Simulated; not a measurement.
# Si2N4H8C2, a composed functional: a self-consistent calculation at fixed positions

Program: an electronic-structure code (development build), plane waves with its own PAW datasets. The cell is a known structure type with other elements put in, then strained and with its atoms displaced. It was generated, and needn't be a real material.

## Input

Lengths are in Å, energies in eV and positions fractional. Keys for the starting density, mixing and convergence are left out.

```yaml
crystal:
  lattice:
    - [6.038202, -0.102907, -0.041952]
    - [-0.102907, 5.961286, -0.045641]
    - [-0.035243, -0.038342, 5.008548]
  atoms:
    - { symbol: Si, position: [0.001614, 0.51689, 0.600282] }
    - { symbol: Si, position: [0.495604, 0.993825, 0.413232] }
    - { symbol: "N", position: [0.149014, 0.651015, 0.176118] }
    - { symbol: "N", position: [0.646523, 0.856295, 0.829623] }
    - { symbol: "N", position: [0.854482, 0.348018, 0.181726] }
    - { symbol: "N", position: [0.360591, 0.133932, 0.82141] }
    - { symbol: H, position: [0.260537, 0.751643, 0.285045] }
    - { symbol: H, position: [0.751966, 0.746767, 0.713363] }
    - { symbol: H, position: [0.751362, 0.246034, 0.295905] }
    - { symbol: H, position: [0.254078, 0.256572, 0.724928] }
    - { symbol: H, position: [0.14692, 0.646555, 0.967537] }
    - { symbol: H, position: [0.639512, 0.853856, 0.039699] }
    - { symbol: H, position: [0.865065, 0.358705, 0.965344] }
    - { symbol: H, position: [0.359569, 0.137546, 0.035187] }
    - { symbol: C, position: [0.999457, 0.49428, 0.333717] }
    - { symbol: C, position: [0.501478, 0.010387, 0.676464] }
kpoints:
  mp_grid: { grid: [3, 3, 4], shift: [0.5, 0.0, 0.0] }
magnetization:
  spin_polarized: false
scf:
  occupations: { method: fermi_dirac }
  lower_state_search: "off"
hamiltonian:
  pseudopotentials: { kind: paw }
  xc: { exchange: { rpbe: 0.76, pbe: 0.24 }, correlation: pbe }
basis:
  ecutwfc: 420
```

## Result

- Free energy: -3430.1432 eV per cell, -214.3839 eV per atom (its zero depends on the PAW datasets)
- Energy extrapolated to zero smearing: -3430.0846 eV per cell
- Valence electrons: 44
- k-points at the start of the run: 19
- Spin: not polarised

Electrons near each atom are the smooth valence density's integral over a sphere (radii in Å: Si 1.40, N 1.02, H 0.66, C 1.06). The spheres may overlap, only waves up to 11 Å⁻¹ are summed, and the values aren't ionic charges.

| Atom | Electrons |
|---|---|
| Si 1 | 4.68 |
| Si 2 | 4.75 |
| N 3 | 5.34 |
| N 4 | 5.28 |
| N 5 | 5.40 |
| N 6 | 5.47 |
| H 7 | 0.95 |
| H 8 | 0.84 |
| H 9 | 0.92 |
| H 10 | 0.82 |
| H 11 | 0.91 |
| H 12 | 0.89 |
| H 13 | 0.83 |
| H 14 | 0.86 |
| C 15 | 4.90 |
| C 16 | 5.10 |

Long-wave Fourier components of the smooth valence density, as its integral over the cell times exp(-iG·r), in electrons:

| h k l | d, Å | Re | Im |
|---|---|---|---|
| 1 0 0 | 6.035 | -0.23 | -0.03 |
| 0 1 0 | 5.958 | 0.56 | 0.32 |
| 0 0 1 | 5.008 | 2.98 | 0.13 |
| 1 -1 0 | 4.315 | -18.1 | -0.12 |
| 1 1 0 | 4.169 | -16.8 | 0.09 |
| 1 0 -1 | 3.881 | -0.20 | 11.2 |
| 0 1 -1 | 3.864 | 0.53 | -10.9 |
| 1 0 1 | 3.827 | -0.32 | -11.2 |
| 0 1 1 | 3.804 | 0.34 | 11.4 |
| 1 -1 1 | 3.271 | 2.13 | 10.1 |
| 1 -1 -1 | 3.267 | 0.98 | -9.49 |
| 1 1 -1 | 3.237 | 1.98 | 10.6 |
| 1 1 1 | 3.171 | 0.99 | -10.5 |
| 2 0 0 | 3.018 | 0.98 | 0.28 |

This state isn't known to be the ground state.
